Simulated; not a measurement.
# PbO3Ni, a composed functional: a self-consistent calculation at fixed positions

Program: an electronic-structure code (development build), plane waves with its own PAW datasets. The cell is a known structure type with other elements put in, at an estimated volume. It was generated, and needn't be a real material.

## Input

Lengths are in Å, energies in eV and positions fractional. Keys for the starting density, mixing and convergence are left out.

```yaml
crystal:
  lattice:
    - [2.821768, 2.825122, 0.0]
    - [2.821768, -2.825122, 0.0]
    - [0.0, 0.0, -3.961016]
  atoms:
    - { symbol: Pb, position: [0.0, 0.0, 0.0] }
    - { symbol: O, position: [0.482, 0.038, 0.5] }
    - { symbol: O, position: [0.962, 0.518, 0.5] }
    - { symbol: O, position: [0.48, 0.52, 0.0] }
    - { symbol: Ni, position: [0.469, 0.531, 0.5], spin: 2.0 }
kpoints:
  mp_grid: { grid: [5, 5, 5], shift: [0, 0, 0] }
magnetization:
  spin_polarized: true
scf:
  occupations: { method: fermi_dirac }
hamiltonian:
  pseudopotentials: { kind: paw }
  xc:
    exchange: hjs_pbesol
    correlation: pbesol
    exx: { coeff: 0.153, omega: 0.255 }
basis:
  ecutwfc: 420
```

## Result

- Free energy: -19271.4307 eV per cell, -3854.2861 eV per atom (its zero depends on the PAW datasets)
- Energy extrapolated to zero smearing: -19271.3934 eV per cell
- Valence electrons: 50
- k-points at the start of the run: 27
- Spin: collinear
- Total spin moment of the cell: about 0.0 μB

Electrons near each atom are the smooth valence density's integral over a sphere (radii in Å: Pb 1.40, O 0.95, Ni 1.38). The spheres may overlap, only waves up to 11 Å⁻¹ are summed, and the values aren't ionic charges. The spin moments are the program's own, from other spheres that don't overlap.

| Atom | Electrons | Spin moment, μB |
|---|---|---|
| Pb 1 | 11.67 | -0.06 |
| O 2 | 5.52 | -0.30 |
| O 3 | 5.52 | -0.30 |
| O 4 | 5.53 | -0.29 |
| Ni 5 | 17.90 | 0.99 |

Long-wave Fourier components of the smooth valence density, as the integral over the cell of the density times exp(-iG·r), in electrons:

| h k l | d, Å | Re | Im |
|---|---|---|---|
| 0 1 0 | 3.993 | -10.4 | 2.88 |
| 1 0 0 | 3.993 | -10.4 | -2.88 |
| 0 0 1 | 3.961 | -10.6 | 0.00 |
| 1 -1 0 | 2.825 | 15.1 | 3.05 |
| 1 1 0 | 2.822 | 15.7 | 0.00 |
| 0 1 1 | 2.812 | 15.5 | -1.44 |
| 0 1 -1 | 2.812 | 15.5 | -1.44 |
| 1 0 1 | 2.812 | 15.5 | 1.44 |
| 1 0 -1 | 2.812 | 15.5 | 1.44 |
| 1 -1 1 | 2.300 | 4.75 | -1.08 |
| 1 -1 -1 | 2.300 | 4.75 | -1.08 |
| 1 1 1 | 2.298 | 4.37 | 0.00 |
| 1 1 -1 | 2.298 | 4.37 | 0.00 |
| 0 2 0 | 1.996 | 22.2 | -6.71 |

This state isn't known to be the ground state.
